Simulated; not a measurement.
# Se3Cu2Al2, PBE: a self-consistent calculation at fixed positions

Program: an electronic-structure code (development build), plane waves with its own PAW datasets. The cell is a crystal's, with a point defect. It was generated, and needn't be a real material.

## Input

Lengths are in Å, energies in eV and positions fractional. Keys for the starting density, mixing and convergence are left out.

```yaml
crystal:
  lattice:
    - [0.002807, 5.438563, -0.043118]
    - [5.329337, 0.002807, 0.033343]
    - [2.633655, 2.762605, -5.298323]
  atoms:
    - { symbol: Se, position: [0.375582, 0.395526, 0.747843] }
    - { symbol: Se, position: [0.623214, 0.130437, 0.253752] }
    - { symbol: Se, position: [0.140132, 0.618808, 0.247109] }
    - { symbol: Cu, position: [0.014782, 0.011864, 0.984766] }
    - { symbol: Cu, position: [0.750737, 0.246471, 0.501893] }
    - { symbol: Al, position: [0.497365, 0.487478, 0.000171] }
    - { symbol: Al, position: [0.234836, 0.739041, 0.50628] }
kpoints:
  mp_grid: { grid: [4, 4, 4], shift: [0.5, 0.0, 0.0] }
magnetization:
  spin_polarized: false
scf:
  occupations: { method: fermi_dirac }
  lower_state_search: "off"
hamiltonian:
  pseudopotentials: { kind: paw }
  xc: pbe
basis:
  ecutwfc: 420
```

## Result

- Free energy: -30733.0351 eV per cell, -4390.4336 eV per atom (its zero depends on the PAW datasets)
- Energy extrapolated to zero smearing: -30733.0339 eV per cell
- Valence electrons: 92
- k-points at the start of the run: 32
- Spin: not polarised

Electrons near each atom are the smooth valence density's integral over a sphere (radii in Å: Se 1.40, Cu 1.40, Al 1.40). The spheres may overlap, only waves up to 11 Å⁻¹ are summed, and the values aren't ionic charges.

| Atom | Electrons |
|---|---|
| Se 1 | 15.45 |
| Se 2 | 15.34 |
| Se 3 | 15.39 |
| Cu 4 | 18.55 |
| Cu 5 | 18.62 |
| Al 6 | 2.44 |
| Al 7 | 2.30 |

Long-wave Fourier components of the smooth valence density, as its integral over the cell times exp(-iG·r), in electrons:

| h k l | d, Å | Re | Im |
|---|---|---|---|
| 0 0 1 | 5.293 | -0.34 | -11.9 |
| 1 0 1 | 4.869 | 24.2 | -24.2 |
| 1 0 0 | 4.806 | 4.96 | 3.37 |
| 0 1 0 | 4.784 | 4.26 | -25.7 |
| 0 1 1 | 4.736 | 22.5 | 6.18 |
| 1 1 1 | 3.808 | 12.4 | -0.86 |
| 1 -1 0 | 3.804 | -12.3 | 2.67 |
| 1 -1 1 | 3.119 | 30.2 | 34.0 |
| 1 1 2 | 3.095 | 28.4 | -33.1 |
| 1 1 0 | 3.088 | 32.6 | 31.2 |
| 1 -1 -1 | 3.060 | 30.5 | -34.8 |
| 1 0 2 | 2.982 | 22.1 | 23.5 |
| 0 1 -1 | 2.959 | 7.26 | 19.9 |
| 1 0 -1 | 2.939 | 7.51 | -10.3 |

This state isn't known to be the ground state.
